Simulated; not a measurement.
# MnBa2Ge2, a composed functional: a self-consistent calculation at fixed positions

Program: an electronic-structure code (development build), plane waves with its own PAW datasets. The cell is a crystal's, with a point defect. It was generated, and needn't be a real material.

## Input

Lengths are in Å, energies in eV and positions fractional. Keys for the starting density, mixing and convergence are left out.

```yaml
crystal:
  lattice:
    - [4.560167, 0.01523, 0.010477]
    - [0.01523, 4.58626, 0.063249]
    - [0.018439, 0.111319, 8.028811]
  atoms:
    - { symbol: Mn, position: [0.015744, 0.027424, 0.996393], spin: 4.5 }
    - { symbol: Ba, position: [0.516065, 0.982682, 0.657569] }
    - { symbol: Ba, position: [0.987524, 0.510231, 0.318536] }
    - { symbol: Ge, position: [0.506009, 0.011354, 0.193078] }
    - { symbol: Ge, position: [0.990941, 0.50468, 0.801111] }
kpoints:
  mp_grid: { grid: [2, 2, 1], shift: [0, 0, 0] }
magnetization:
  spin_polarized: true
scf:
  occupations: { method: fermi_dirac, width: 0.088 }
hamiltonian:
  pseudopotentials: { kind: paw }
  xc:
    exchange: pbe
    correlation: pbe
    exx: { coeff: 0.347, omega: 0.316 }
basis:
  ecutwfc: 420
```

## Result

The hybrid ran on the mesh above. Its free energy and density were then corrected to a 4×4×3 mesh, by adding the change that a PBE run showed between the two meshes.

- Free energy: -24403.8571 eV per cell, -4880.7714 eV per atom (its zero depends on the PAW datasets)
- Valence electrons: 63
- k-points at the start of the run: 4
- Spin: collinear
- Total spin moment of the cell: about 3.7 μB

Electrons near each atom are the smooth valence density's integral over a sphere (radii in Å: Mn 1.40, Ba 1.40, Ge 1.40). The spheres may overlap, only waves up to 11 Å⁻¹ are summed, and the values aren't ionic charges. The spin moments are the program's own, from other spheres that don't overlap.

| Atom | Electrons | Spin moment, μB |
|---|---|---|
| Mn 1 | 13.84 | 4.47 |
| Ba 2 | 7.36 | -0.03 |
| Ba 3 | 7.36 | -0.02 |
| Ge 4 | 12.76 | -0.23 |
| Ge 5 | 12.74 | -0.21 |

Long-wave Fourier components of the smooth valence density, as its integral over the cell times exp(-iG·r), in electrons:

| h k l | d, Å | Re | Im |
|---|---|---|---|
| 0 0 1 | 8.027 | 14.9 | -0.11 |
| 0 1 0 | 4.585 | 12.2 | -1.60 |
| 1 0 0 | 4.560 | 12.4 | 0.94 |
| 0 1 1 | 4.029 | 10.2 | -14.6 |
| 0 0 2 | 4.013 | -11.2 | -0.94 |
| 1 0 1 | 3.973 | 11.8 | 11.2 |
| 1 0 -1 | 3.957 | 12.3 | -13.7 |
| 0 1 -1 | 3.935 | 12.5 | 9.32 |
| 1 1 0 | 3.244 | -17.6 | -2.11 |
| 1 -1 0 | 3.223 | -17.0 | -0.16 |
| 0 1 2 | 3.062 | 11.1 | -19.4 |
| 1 1 1 | 3.031 | 8.33 | -2.15 |
| 1 0 2 | 3.019 | 8.84 | 16.2 |
| 1 -1 -1 | 3.007 | 7.81 | -0.21 |

This state isn't known to be the ground state.
